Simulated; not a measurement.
# Cd2Hg2Ba2, a composed functional: a self-consistent calculation at fixed positions

Program: an electronic-structure code (development build), plane waves with its own PAW datasets. The cell is a known structure type with other elements put in, at an estimated volume. It was generated, and needn't be a real material.

## Input

Lengths are in Å, energies in eV and positions fractional. Keys for the starting density, mixing and convergence are left out.

```yaml
crystal:
  lattice:
    - [4.898138, 0.0, 0.0]
    - [-2.449069, 4.241914, 0.0]
    - [0.0, 0.0, 9.918705]
  atoms:
    - { symbol: Cd, position: [0.3333, 0.6667, 0.75] }
    - { symbol: Cd, position: [0.6666, 0.3333, 0.25] }
    - { symbol: Hg, position: [0.3333, 0.6667, 0.25] }
    - { symbol: Hg, position: [0.6666, 0.3333, 0.75] }
    - { symbol: Ba, position: [0.0, 0.0, 0.0] }
    - { symbol: Ba, position: [0.0, 0.0, 0.5] }
kpoints:
  mp_grid: { grid: [4, 4, 2], shift: [0.0, 0.0, 0.5] }
magnetization:
  spin_polarized: false
scf:
  occupations: { method: fermi_dirac }
  lower_state_search: "off"
hamiltonian:
  pseudopotentials: { kind: paw }
  xc:
    exchange: { pbe: { weight: 1.0, kappa: 1.284, mu: 0.2312 } }
    correlation: pbe
basis:
  ecutwfc: 420
```

## Result

- Free energy: -56170.4197 eV per cell, -9361.7366 eV per atom (its zero depends on the PAW datasets)
- Energy extrapolated to zero smearing: -56170.3369 eV per cell
- Valence electrons: 100
- k-points at the start of the run: 7
- Spin: not polarised

Electrons near each atom are the smooth valence density's integral over a sphere (radii in Å: Cd 1.40, Hg 1.40, Ba 1.40). The spheres may overlap, only waves up to 11 Å⁻¹ are summed, and the values aren't ionic charges.

| Atom | Electrons |
|---|---|
| Cd 1 | 18.78 |
| Cd 2 | 18.78 |
| Hg 3 | 18.63 |
| Hg 4 | 18.63 |
| Ba 5 | 7.33 |
| Ba 6 | 7.33 |

Long-wave Fourier components of the smooth valence density, as its integral over the cell times exp(-iG·r), in electrons:

| h k l | d, Å | Re | Im |
|---|---|---|---|
| 0 0 2 | 4.959 | -54.8 | 0.00 |
| 0 1 0 | 4.242 | -20.8 | 0.00 |
| 1 0 0 | 4.242 | -20.8 | -0.01 |
| 1 -1 0 | 4.242 | -20.8 | -0.01 |
| 0 1 1 | 3.900 | -1.07 | 0.00 |
| 0 1 -1 | 3.900 | 1.07 | 0.00 |
| 1 0 1 | 3.900 | 1.07 | 0.00 |
| 1 0 -1 | 3.900 | -1.07 | 0.00 |
| 1 -1 1 | 3.900 | -1.07 | 0.00 |
| 1 -1 -1 | 3.900 | 1.07 | 0.00 |
| 0 1 2 | 3.224 | 34.9 | 0.00 |
| 0 1 -2 | 3.224 | 34.9 | 0.00 |
| 1 0 2 | 3.224 | 34.9 | 0.01 |
| 1 0 -2 | 3.224 | 34.9 | 0.01 |

This state isn't known to be the ground state.
